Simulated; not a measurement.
# C10Sc6Ir2O2N4H8, a composed functional: a self-consistent calculation at fixed positions

Program: an electronic-structure code (development build), plane waves with its own PAW datasets. The cell is a stack of two films. It was generated, and needn't be a real material.

## Input

Lengths are in Å, energies in eV and positions fractional. Keys for the starting density, mixing and convergence are left out.

```yaml
crystal:
  lattice:
    - [5.493426, 0.045074, 0.026386]
    - [-0.684205, 5.34212, 0.142029]
    - [0.055666, 0.312615, 11.830924]
  atoms:
    - { symbol: C, position: [0.425285, 0.260781, 0.063381] }
    - { symbol: C, position: [0.601677, 0.09009, 0.069844] }
    - { symbol: C, position: [0.113215, 0.103938, 0.315814] }
    - { symbol: C, position: [0.940122, 0.26783, 0.313349] }
    - { symbol: C, position: [0.433899, 0.752849, 0.314795] }
    - { symbol: C, position: [0.593607, 0.597142, 0.319876] }
    - { symbol: C, position: [0.105853, 0.603457, 0.062864] }
    - { symbol: C, position: [0.932484, 0.758445, 0.068526] }
    - { symbol: Sc, position: [0.521031, 0.175754, 0.258504] }
    - { symbol: Sc, position: [0.020727, 0.172466, 0.130212] }
    - { symbol: Sc, position: [0.503582, 0.678624, 0.130593] }
    - { symbol: Sc, position: [0.011538, 0.682998, 0.250529] }
    - { symbol: Sc, position: [0.28323, 0.419011, 0.442708] }
    - { symbol: Sc, position: [0.764741, 0.948723, 0.445424] }
    - { symbol: Ir, position: [0.790198, 0.46367, 0.445452] }
    - { symbol: Ir, position: [0.244559, 0.881343, 0.443644] }
    - { symbol: C, position: [0.258419, 0.041223, 0.645627] }
    - { symbol: C, position: [0.773425, 0.534101, 0.78083] }
    - { symbol: O, position: [0.279314, 0.032811, 0.763574] }
    - { symbol: O, position: [0.783695, 0.53233, 0.670868] }
    - { symbol: "N", position: [0.421562, 0.190173, 0.584522] }
    - { symbol: "N", position: [0.914795, 0.393735, 0.84997] }
    - { symbol: "N", position: [0.132166, 0.894628, 0.580912] }
    - { symbol: "N", position: [0.632171, 0.684459, 0.840079] }
    - { symbol: H, position: [0.532085, 0.28615, 0.6304] }
    - { symbol: H, position: [0.046204, 0.274312, 0.799228] }
    - { symbol: H, position: [0.020518, 0.76902, 0.630262] }
    - { symbol: H, position: [0.513886, 0.801195, 0.80689] }
    - { symbol: H, position: [0.419798, 0.185878, 0.896174] }
    - { symbol: H, position: [0.914154, 0.392671, 0.931378] }
    - { symbol: H, position: [0.128538, 0.898568, 0.898957] }
    - { symbol: H, position: [0.635159, 0.67973, 0.927816] }
kpoints:
  mp_grid: { grid: [4, 4, 2], shift: [0.5, 0.0, 0.0] }
magnetization:
  spin_polarized: false
scf:
  occupations: { method: fermi_dirac, width: 0.0425 }
  lower_state_search: "off"
hamiltonian:
  pseudopotentials: { kind: paw }
  xc: { exchange: r2scan, correlation: pbe }
basis:
  ecutwfc: 500
```

## Result

- Free energy: -42049.9639 eV per cell, -1314.0614 eV per atom (its zero depends on the PAW datasets)
- Energy extrapolated to zero smearing: -42049.9304 eV per cell
- Valence electrons: 180
- k-points at the start of the run: 16
- Spin: not polarised

Electrons near each atom are the smooth valence density's integral over a sphere (radii in Å: C 1.06, Sc 1.40, Ir 1.40, O 0.95, N 1.02, H 0.66). The spheres may overlap, only waves up to 11 Å⁻¹ are summed, and the values aren't ionic charges.

| Atom | Electrons |
|---|---|
| C 1 | 3.93 |
| C 2 | 3.99 |
| C 3 | 4.39 |
| C 4 | 4.34 |
| C 5 | 4.60 |
| C 6 | 4.58 |
| C 7 | 4.12 |
| C 8 | 4.11 |
| Sc 9 | 9.92 |
| Sc 10 | 9.74 |
| Sc 11 | 9.77 |
| Sc 12 | 9.96 |
| Sc 13 | 9.95 |
| Sc 14 | 9.74 |
| Ir 15 | 16.32 |
| Ir 16 | 17.04 |
| C 17 | 5.44 |
| C 18 | 5.15 |
| O 19 | 5.75 |
| O 20 | 5.94 |
| N 21 | 5.63 |
| N 22 | 5.48 |
| N 23 | 5.97 |
| N 24 | 5.54 |
| H 25 | 1.12 |
| H 26 | 0.66 |
| H 27 | 0.98 |
| H 28 | 0.93 |
| H 29 | 0.42 |
| H 30 | 1.06 |
| H 31 | 0.43 |
| H 32 | 0.92 |

Long-wave Fourier components of the smooth valence density, as its integral over the cell times exp(-iG·r), in electrons:

| h k l | d, Å | Re | Im |
|---|---|---|---|
| 0 0 1 | 11.818 | -33.0 | -39.2 |
| 0 0 2 | 5.909 | 5.61 | 10.9 |
| 1 0 0 | 5.454 | 3.09 | -1.43 |
| 0 1 0 | 5.342 | -2.51 | 5.02 |
| 1 0 1 | 4.983 | -3.62 | 5.93 |
| 0 1 1 | 4.968 | -2.01 | -3.04 |
| 1 0 -1 | 4.922 | 1.21 | 6.95 |
| 0 1 -1 | 4.773 | -5.32 | -1.13 |
| 0 1 2 | 4.072 | -2.64 | -6.40 |
| 1 -1 0 | 4.067 | -4.10 | -30.6 |
| 1 0 2 | 4.040 | -5.43 | -2.26 |
| 1 0 -2 | 3.976 | 9.06 | -5.42 |
| 0 0 3 | 3.939 | -19.2 | -30.3 |
| 1 -1 -1 | 3.880 | -8.06 | 17.9 |

This state isn't known to be the ground state.
